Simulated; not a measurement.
# Zr10Si6, r2SCAN: a self-consistent calculation at fixed positions

Program: an electronic-structure code (development build), plane waves with its own PAW datasets. The cell is a slab in vacuum. It was generated, and needn't be a real material.

## Input

Lengths are in Å, energies in eV and positions fractional. Keys for the starting density, mixing and convergence are left out.

```yaml
crystal:
  lattice:
    - [9.470496, 0.0, 0.0]
    - [-3.13916, -7.098366, 0.0]
    - [0.0, 0.0, 13.231747]
  atoms:
    - { symbol: Zr, position: [0.971163, 0.872419, 0.232916] }
    - { symbol: Zr, position: [0.184345, 0.209526, 0.069282] }
    - { symbol: Zr, position: [0.807572, 0.147556, 0.158916] }
    - { symbol: Zr, position: [0.491528, 0.871444, 0.22962] }
    - { symbol: Zr, position: [0.629679, 0.701148, 0.059064] }
    - { symbol: Zr, position: [0.618329, 0.575176, 0.302511] }
    - { symbol: Zr, position: [0.339481, 0.658964, 0.014807] }
    - { symbol: Zr, position: [0.322868, 0.164102, 0.286264] }
    - { symbol: Zr, position: [0.52787, 0.266644, 0.12012] }
    - { symbol: Zr, position: [0.122547, 0.541999, 0.156449] }
    - { symbol: Si, position: [0.583118, 0.991518, 0.027831] }
    - { symbol: Si, position: [0.381407, 0.510087, 0.183663] }
    - { symbol: Si, position: [0.791406, 0.50167, 0.145989] }
    - { symbol: Si, position: [0.235308, 0.935762, 0.121791] }
    - { symbol: Si, position: [0.060134, 0.228248, 0.291105] }
    - { symbol: Si, position: [0.628557, 0.194014, 0.296921] }
kpoints:
  mp_grid: { grid: [2, 3, 1], shift: [0.0, 0.5, 0.0] }
magnetization:
  spin_polarized: false
scf:
  occupations: { method: fermi_dirac }
  lower_state_search: "off"
hamiltonian:
  pseudopotentials: { kind: paw }
  xc: r2scan
basis:
  ecutwfc: 500
```

## Result

- Free energy: -45777.2974 eV per cell, -2861.0811 eV per atom (its zero depends on the PAW datasets)
- Energy extrapolated to zero smearing: -45777.0242 eV per cell
- Valence electrons: 144
- k-points at the start of the run: 4
- Spin: not polarised

Electrons near each atom are the smooth valence density's integral over a sphere (radii in Å: Zr 1.40, Si 1.40). The spheres may overlap, only waves up to 11 Å⁻¹ are summed, and the values aren't ionic charges.

| Atom | Electrons |
|---|---|
| Zr 1 | 9.90 |
| Zr 2 | 10.03 |
| Zr 3 | 10.05 |
| Zr 4 | 10.12 |
| Zr 5 | 10.14 |
| Zr 6 | 9.98 |
| Zr 7 | 10.26 |
| Zr 8 | 10.06 |
| Zr 9 | 10.26 |
| Zr 10 | 10.09 |
| Si 11 | 3.52 |
| Si 12 | 3.78 |
| Si 13 | 3.45 |
| Si 14 | 3.51 |
| Si 15 | 3.22 |
| Si 16 | 3.45 |

Long-wave Fourier components of the smooth valence density, as its integral over the cell times exp(-iG·r), in electrons:

| h k l | d, Å | Re | Im |
|---|---|---|---|
| 0 0 1 | 13.232 | 58.2 | -99.2 |
| 1 0 0 | 8.661 | -24.4 | -7.09 |
| 1 0 1 | 7.247 | -10.1 | 4.22 |
| 1 0 -1 | 7.247 | -9.50 | -19.8 |
| 0 1 0 | 7.098 | 0.91 | -1.50 |
| 1 -1 0 | 7.068 | 12.2 | 8.06 |
| 0 0 2 | 6.616 | -25.7 | -46.2 |
| 0 1 1 | 6.255 | -9.54 | -1.32 |
| 0 1 -1 | 6.255 | 1.70 | 8.11 |
| 1 -1 1 | 6.234 | -4.57 | 6.58 |
| 1 -1 -1 | 6.234 | 0.98 | 24.5 |
| 1 0 2 | 5.258 | -5.62 | -8.28 |
| 1 0 -2 | 5.258 | -2.25 | -5.57 |
| 0 1 2 | 4.840 | -14.7 | 6.23 |

This state isn't known to be the ground state.
